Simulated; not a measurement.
# Ba2IrWO6, PBE: a self-consistent calculation at fixed positions

Program: an electronic-structure code (development build), plane waves with its own PAW datasets. The cell is a known structure type with other elements put in, at an estimated volume. It was generated, and needn't be a real material.

## Input

Lengths are in Å, energies in eV and positions fractional. Keys for the starting density, mixing and convergence are left out.

```yaml
crystal:
  lattice:
    - [0.0, 5.541067, 0.0]
    - [5.541067, 0.0, 0.0]
    - [2.770533, 2.770533, -4.300197]
  atoms:
    - { symbol: Ba, position: [0.75, 0.25, 0.5] }
    - { symbol: Ba, position: [0.25, 0.75, 0.5] }
    - { symbol: Ir, position: [0.0, 0.0, 0.0] }
    - { symbol: W, position: [0.5, 0.5, 0.0] }
    - { symbol: O, position: [0.238, 0.272, 0.0] }
    - { symbol: O, position: [0.272, 0.762, 0.0] }
    - { symbol: O, position: [0.762, 0.728, 0.0] }
    - { symbol: O, position: [0.728, 0.238, 0.0] }
    - { symbol: O, position: [0.28, 0.28, 0.44] }
    - { symbol: O, position: [0.72, 0.72, 0.56] }
kpoints:
  mp_grid: { grid: [4, 4, 4], shift: [0.0, 0.0, 0.5] }
magnetization:
  spin_polarized: false
scf:
  occupations: { method: cold, width: 0.0863 }
  lower_state_search: "off"
hamiltonian:
  pseudopotentials: { kind: paw }
  xc: pbe
basis:
  ecutwfc: 420
```

## Result

- Free energy: -37629.2847 eV per cell, -3762.9285 eV per atom (its zero depends on the PAW datasets)
- Energy extrapolated to zero smearing: -37629.2850 eV per cell
- Valence electrons: 87
- k-points at the start of the run: 12
- Spin: not polarised

Electrons near each atom are the smooth valence density's integral over a sphere (radii in Å: Ba 1.40, Ir 1.40, W 1.40, O 0.95). The spheres may overlap, only waves up to 11 Å⁻¹ are summed, and the values aren't ionic charges.

| Atom | Electrons |
|---|---|
| Ba 1 | 7.42 |
| Ba 2 | 7.42 |
| Ir 3 | 16.27 |
| W 4 | 13.67 |
| O 5 | 5.79 |
| O 6 | 5.79 |
| O 7 | 5.79 |
| O 8 | 5.79 |
| O 9 | 5.75 |
| O 10 | 5.75 |

Long-wave Fourier components of the smooth valence density, as its integral over the cell times exp(-iG·r), in electrons:

| h k l | d, Å | Re | Im |
|---|---|---|---|
| 0 1 0 | 4.658 | 0.43 | 0.00 |
| 0 1 1 | 4.658 | 0.43 | 0.00 |
| 1 0 0 | 4.658 | 0.43 | 0.00 |
| 1 0 1 | 4.658 | 0.43 | 0.00 |
| 0 0 1 | 4.300 | 22.4 | 0.00 |
| 1 -1 0 | 3.918 | 21.1 | 0.00 |
| 1 1 1 | 3.918 | 21.1 | 0.00 |
| 1 1 0 | 2.896 | 14.4 | 0.00 |
| 1 1 2 | 2.896 | 14.4 | 0.00 |
| 1 -1 1 | 2.896 | 14.4 | 0.00 |
| 1 -1 -1 | 2.896 | 14.4 | 0.00 |
| 0 2 1 | 2.771 | 13.6 | 0.00 |
| 2 0 1 | 2.771 | 13.6 | 0.00 |
| 0 1 2 | 2.546 | 6.13 | 0.00 |

This state isn't known to be the ground state.
